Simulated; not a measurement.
# GaMn3C, r2SCAN with spin-orbit coupling: a self-consistent calculation at fixed positions

Program: an electronic-structure code (development build), plane waves with its own PAW datasets. The cell is strained, with displaced atoms. It was generated, and needn't be a real material.

## Input

Lengths are in Å, energies in eV and positions fractional. Keys for the starting density, mixing and convergence are left out.

```yaml
crystal:
  lattice:
    - [3.881086, -0.004074, -0.00132]
    - [-0.004074, 3.85455, 0.006692]
    - [-0.00132, 0.006692, 3.856626]
  atoms:
    - { symbol: Ga, position: [0.98915, 0.015501, 0.9906] }
    - { symbol: Mn, position: [0.998128, 0.520928, 0.537363], spin: 4.5, spin_axis: [-0.00034, 0.00174, 1.0] }
    - { symbol: Mn, position: [0.538994, 0.981939, 0.468283], spin: 4.5, spin_axis: [-0.00034, 0.00174, 1.0] }
    - { symbol: Mn, position: [0.530407, 0.512166, 0.990554], spin: 4.5, spin_axis: [-0.00034, 0.00174, 1.0] }
    - { symbol: C, position: [0.477075, 0.506981, 0.47558] }
kpoints:
  mp_grid: { grid: [5, 5, 5], shift: [0.5, 0.0, 0.5] }
magnetization:
  noncollinear: true
  spin_orbit: true
scf:
  occupations: { method: cold, width: 0.0695 }
hamiltonian:
  pseudopotentials: { kind: paw_fr }
  xc: r2scan
basis:
  ecutwfc: 500
```

## Result

- Free energy: -15748.1825 eV per cell, -3149.6365 eV per atom (its zero depends on the PAW datasets)
- Energy extrapolated to zero smearing: -15748.1828 eV per cell
- Valence electrons: 62
- k-points at the start of the run: 125
- Spin: spinor wavefunctions
- Total spin moment of the cell: about (0.0, 0.0, 8.6) μB

Electrons near each atom are the smooth valence density's integral over a sphere (radii in Å: Ga 1.40, Mn 1.40, C 1.06). The spheres may overlap, only waves up to 11 Å⁻¹ are summed, and the values aren't ionic charges. The spin moments are the program's own, under a smooth weight round each atom that overlaps its neighbours', so an atom can show some of a neighbour's spin and they needn't add up to the total.

| Atom | Electrons | Spin moment (x, y, z), μB |
|---|---|---|
| Ga 1 | 12.33 | 0.00, 0.00, -0.10 |
| Mn 2 | 15.10 | 0.00, 0.01, 2.81 |
| Mn 3 | 15.12 | 0.00, 0.01, 2.83 |
| Mn 4 | 15.12 | 0.00, 0.01, 2.77 |
| C 5 | 4.36 | 0.00, 0.00, 0.54 |

Long-wave Fourier components of the smooth valence density, as its integral over the cell times exp(-iG·r), in electrons:

| h k l | d, Å | Re | Im |
|---|---|---|---|
| 1 0 0 | 3.881 | -3.95 | 5.61 |
| 0 0 1 | 3.857 | -3.95 | 1.29 |
| 0 1 0 | 3.854 | -4.51 | 2.96 |
| 1 -1 0 | 2.738 | 1.51 | 2.79 |
| 1 0 -1 | 2.737 | 0.64 | -4.14 |
| 1 0 1 | 2.735 | 1.12 | 4.82 |
| 1 1 0 | 2.732 | 0.76 | -0.15 |
| 0 1 1 | 2.731 | 0.79 | -6.49 |
| 0 1 -1 | 2.722 | 0.90 | 1.40 |
| 1 -1 -1 | 2.236 | 28.9 | -2.05 |
| 1 1 1 | 2.231 | 30.2 | -4.23 |
| 1 -1 1 | 2.229 | 30.6 | -1.43 |
| 1 1 -1 | 2.227 | 29.9 | -4.98 |
| 2 0 0 | 1.940 | 28.2 | -4.68 |

This state isn't known to be the ground state.
